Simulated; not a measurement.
# ThAu2In, a composed functional: a self-consistent calculation at fixed positions

Program: an electronic-structure code (development build), plane waves with its own PAW datasets. The cell is disordered. It was generated, and needn't be a real material.

## Input

Lengths are in Å, energies in eV and positions fractional. Keys for the starting density, mixing and convergence are left out.

```yaml
crystal:
  lattice:
    - [4.125636, 0.408123, 0.139744]
    - [-0.704761, 4.44114, -0.206642]
    - [-0.105931, 0.902191, 4.929754]
  atoms:
    - { symbol: Th, position: [0.74264, 0.433089, 0.503246] }
    - { symbol: Au, position: [0.328175, 0.409433, 0.014225] }
    - { symbol: Au, position: [0.274354, 0.871677, 0.262007] }
    - { symbol: In, position: [0.249862, 0.9427, 0.75209] }
kpoints:
  mp_grid: { grid: [4, 4, 4], shift: [0.0, 0.0, 0.0] }
magnetization:
  spin_polarized: false
scf:
  occupations: { method: fermi_dirac }
  lower_state_search: "off"
hamiltonian:
  pseudopotentials: { kind: paw }
  xc: { exchange: b88, correlation: pbe }
basis:
  ecutwfc: 420
```

## Result

- Free energy: -45282.7343 eV per cell, -11320.6836 eV per atom (its zero depends on the PAW datasets)
- Energy extrapolated to zero smearing: -45282.6828 eV per cell
- Valence electrons: 63
- k-points at the start of the run: 36
- Spin: not polarised

Electrons near each atom are the smooth valence density's integral over a sphere (radii in Å: Th 1.40, Au 1.40, In 1.40). The spheres may overlap, only waves up to 11 Å⁻¹ are summed, and the values aren't ionic charges.

| Atom | Electrons |
|---|---|
| Th 1 | 8.54 |
| Au 2 | 18.18 |
| Au 3 | 18.24 |
| In 4 | 11.93 |

Long-wave Fourier components of the smooth valence density, as its integral over the cell times exp(-iG·r), in electrons:

| h k l | d, Å | Re | Im |
|---|---|---|---|
| 0 0 1 | 4.963 | 7.04 | -6.54 |
| 0 1 0 | 4.450 | 0.75 | 3.46 |
| 1 0 0 | 4.138 | -9.42 | -30.5 |
| 0 1 1 | 3.567 | -1.12 | -5.97 |
| 1 0 1 | 3.240 | -10.8 | -12.0 |
| 1 -1 0 | 3.133 | -3.54 | -12.2 |
| 1 0 -1 | 3.119 | -0.20 | -16.1 |
| 0 1 -1 | 3.107 | -12.4 | -5.29 |
| 1 1 0 | 2.937 | 10.3 | -7.69 |
| 1 -1 -1 | 2.735 | 10.2 | 2.98 |
| 1 1 1 | 2.670 | -3.50 | 9.60 |
| 1 -1 1 | 2.572 | 11.1 | 12.8 |
| 0 0 2 | 2.481 | -3.80 | -0.16 |
| 1 1 -1 | 2.406 | -1.30 | 15.0 |

This state isn't known to be the ground state.
